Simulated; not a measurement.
# RuSr2H6, a composed functional: a self-consistent calculation at fixed positions

Program: an electronic-structure code (development build), plane waves with its own PAW datasets. The cell matches entry 1541263 of the Crystallography Open Database, at 0.971 times its volume per atom.

## Input

Lengths are in Å, energies in eV and positions fractional. Keys for the starting density, mixing and convergence are left out.

```yaml
crystal:
  lattice:
    - [0.0, 3.76300138, 3.76300138]
    - [3.76300138, 0.0, 3.76300138]
    - [3.76300138, 3.76300138, 0.0]
  atoms:
    - { symbol: Ru, position: [0.0, 0.0, 0.0] }
    - { symbol: Sr, position: [0.25, 0.25, 0.25] }
    - { symbol: Sr, position: [0.75, 0.75, 0.75] }
    - { symbol: H, position: [0.777, 0.223, 0.223] }
    - { symbol: H, position: [0.223, 0.777, 0.223] }
    - { symbol: H, position: [0.223, 0.777, 0.777] }
    - { symbol: H, position: [0.777, 0.223, 0.777] }
    - { symbol: H, position: [0.223, 0.223, 0.777] }
    - { symbol: H, position: [0.777, 0.777, 0.223] }
kpoints:
  mp_grid: { grid: [4, 4, 4], shift: [0.0, 0.0, 0.0] }
magnetization:
  spin_polarized: false
scf:
  occupations: { method: tetrahedron }
  lower_state_search: "off"
hamiltonian:
  pseudopotentials: { kind: paw }
  xc: { exchange: r2scan, correlation: pbesol }
basis:
  ecutwfc: 500
```

## Result

- Free energy: -13125.7164 eV per cell, -1458.4129 eV per atom (its zero depends on the PAW datasets)
- Valence electrons: 42
- k-points at the start of the run: 8
- Spin: not polarised

Electrons near each atom are the smooth valence density's integral over a sphere (radii in Å: Ru 1.40, Sr 1.40, H 0.66). The spheres may overlap, only waves up to 11 Å⁻¹ are summed, and the values aren't ionic charges.

| Atom | Electrons |
|---|---|
| Ru 1 | 15.83 |
| Sr 2 | 8.03 |
| Sr 3 | 8.03 |
| H 4 | 0.73 |
| H 5 | 0.73 |
| H 6 | 0.73 |
| H 7 | 0.73 |
| H 8 | 0.73 |
| H 9 | 0.73 |

Long-wave Fourier components of the smooth valence density, as its integral over the cell times exp(-iG·r), in electrons:

| h k l | d, Å | Re | Im |
|---|---|---|---|
| 0 0 1 | 4.345 | 13.4 | 0.00 |
| 0 1 0 | 4.345 | 13.4 | 0.00 |
| 1 0 0 | 4.345 | 13.4 | 0.00 |
| 1 1 1 | 4.345 | 13.4 | 0.00 |
| 0 1 1 | 3.763 | 1.68 | 0.00 |
| 1 0 1 | 3.763 | 1.68 | 0.00 |
| 1 1 0 | 3.763 | 1.68 | 0.00 |
| 1 2 1 | 2.661 | 15.3 | 0.00 |
| 2 1 1 | 2.661 | 15.3 | 0.00 |
| 0 1 -1 | 2.661 | 15.3 | 0.00 |
| 1 0 -1 | 2.661 | 15.3 | 0.00 |
| 1 1 2 | 2.661 | 15.3 | 0.00 |
| 1 -1 0 | 2.661 | 15.3 | 0.00 |
| 0 1 2 | 2.269 | 6.67 | 0.00 |

This state isn't known to be the ground state.
